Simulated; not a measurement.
# Zn2Te2, PBE: a self-consistent calculation at fixed positions

Program: an electronic-structure code (development build), plane waves with its own PAW datasets. The cell matches entry 9008880 of the Crystallography Open Database, at 0.990 times its volume per atom.

## Input

Lengths are in Å, energies in eV and positions fractional. Keys for the starting density, mixing and convergence are left out.

```yaml
crystal:
  lattice:
    - [4.255084, 0.0, 0.0]
    - [-2.127542, 3.685013, 0.0]
    - [0.0, 0.0, 6.965583]
  atoms:
    - { symbol: Zn, position: [0.33333, 0.66667, 0.0] }
    - { symbol: Zn, position: [0.66666, 0.33333, 0.5] }
    - { symbol: Te, position: [0.33333, 0.66667, 0.385] }
    - { symbol: Te, position: [0.66666, 0.33333, 0.885] }
kpoints:
  mp_grid: { grid: [5, 5, 3], shift: [0.0, 0.0, 0.5] }
magnetization:
  spin_polarized: false
scf:
  occupations: { method: fermi_dirac }
  lower_state_search: "off"
hamiltonian:
  pseudopotentials: { kind: paw }
  xc: pbe
basis:
  ecutwfc: 420
```

## Result

- Free energy: -20599.6708 eV per cell, -5149.9177 eV per atom (its zero depends on the PAW datasets)
- Energy extrapolated to zero smearing: -20599.6708 eV per cell
- Valence electrons: 56
- k-points at the start of the run: 10
- Spin: not polarised

Electrons near each atom are the smooth valence density's integral over a sphere (radii in Å: Zn 1.40, Te 1.40). The spheres may overlap, only waves up to 11 Å⁻¹ are summed, and the values aren't ionic charges.

| Atom | Electrons |
|---|---|
| Zn 1 | 11.35 |
| Zn 2 | 11.35 |
| Te 3 | 14.30 |
| Te 4 | 14.30 |

Long-wave Fourier components of the smooth valence density, as its integral over the cell times exp(-iG·r), in electrons:

| h k l | d, Å | Re | Im |
|---|---|---|---|
| 1 0 0 | 3.685 | -20.3 | 0.00 |
| 1 -1 0 | 3.685 | -20.3 | 0.00 |
| 0 1 0 | 3.685 | -20.3 | 0.00 |
| 0 0 2 | 3.483 | 20.8 | 21.0 |
| 1 0 1 | 3.257 | -11.5 | -2.12 |
| 1 0 -1 | 3.257 | 11.5 | -2.12 |
| 1 -1 1 | 3.257 | 11.5 | 2.12 |
| 1 -1 -1 | 3.257 | -11.5 | 2.12 |
| 0 1 1 | 3.257 | 11.5 | 2.12 |
| 0 1 -1 | 3.257 | -11.5 | 2.12 |
| 1 0 2 | 2.531 | -8.59 | -7.91 |
| 1 0 -2 | 2.531 | -8.59 | 7.91 |
| 1 -1 2 | 2.531 | -8.59 | -7.91 |
| 1 -1 -2 | 2.531 | -8.59 | 7.91 |

This state isn't known to be the ground state.
